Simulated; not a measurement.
# Ta2O5, r2SCAN with spin-orbit coupling: a self-consistent calculation at fixed positions

Program: an electronic-structure code (development build), plane waves with its own PAW datasets. The cell is strained, with displaced atoms. It was generated, and needn't be a real material.

## Input

Lengths are in Å, energies in eV and positions fractional. Keys for the starting density, mixing and convergence are left out.

```yaml
crystal:
  lattice:
    - [2.61360321, 2.35114056, 0.00369642]
    - [2.61409956, -2.35169249, -0.01228844]
    - [1.83823917, -0.01910842, -5.59439135]
  atoms:
    - { symbol: Ta, position: [0.2307117, 0.22411662, 0.74548262] }
    - { symbol: Ta, position: [0.77542642, 0.77513518, 0.27578487] }
    - { symbol: O, position: [0.36426584, 0.01434199, 0.07221115] }
    - { symbol: O, position: [0.95638408, 0.61662108, 0.93429811] }
    - { symbol: O, position: [0.79883913, 0.41192867, 0.68380821] }
    - { symbol: O, position: [0.54533039, 0.21166474, 0.32816613] }
    - { symbol: O, position: [0.20290524, 0.76982543, 0.52574362] }
kpoints:
  mp_grid: { grid: [5, 5, 3], shift: [0.5, 0.0, 0.5] }
magnetization:
  noncollinear: true
  spin_orbit: true
scf:
  occupations: { method: gaussian, width: 0.2597 }
hamiltonian:
  pseudopotentials: { kind: paw_fr }
  xc: r2scan
basis:
  ecutwfc: 500
```

## Result

- Free energy: -22683.3071 eV per cell, -3240.4724 eV per atom (its zero depends on the PAW datasets)
- Energy extrapolated to zero smearing: -22683.3068 eV per cell
- Valence electrons: 56
- k-points at the start of the run: 38
- Spin: spinor wavefunctions, with every site's spin moment under 0.01 μB

Electrons near each atom are the smooth valence density's integral over a sphere (radii in Å: Ta 1.40, O 0.95). The spheres may overlap, only waves up to 11 Å⁻¹ are summed, and the values aren't ionic charges.

| Atom | Electrons |
|---|---|
| Ta 1 | 12.25 |
| Ta 2 | 11.79 |
| O 3 | 5.81 |
| O 4 | 5.80 |
| O 5 | 6.08 |
| O 6 | 5.99 |
| O 7 | 5.86 |

Long-wave Fourier components of the smooth valence density, as its integral over the cell times exp(-iG·r), in electrons:

| h k l | d, Å | Re | Im |
|---|---|---|---|
| 0 0 1 | 5.591 | -2.07 | 1.03 |
| 1 0 0 | 3.417 | 1.72 | -1.07 |
| 0 1 0 | 3.411 | 1.17 | 0.38 |
| 0 1 1 | 3.247 | 10.9 | -7.84 |
| 1 0 1 | 3.235 | 10.7 | 7.53 |
| 0 0 2 | 2.796 | -7.04 | 0.32 |
| 1 0 -1 | 2.675 | -6.04 | -8.36 |
| 0 1 -1 | 2.662 | -6.35 | 7.33 |
| 1 1 1 | 2.590 | -1.30 | -1.01 |
| 1 1 0 | 2.482 | -10.9 | -0.04 |
| 0 1 2 | 2.442 | -0.26 | 7.22 |
| 1 0 2 | 2.430 | -2.41 | -6.93 |
| 1 -1 0 | 2.351 | -2.97 | -13.5 |
| 1 1 2 | 2.237 | -1.97 | -2.62 |

This state isn't known to be the ground state.
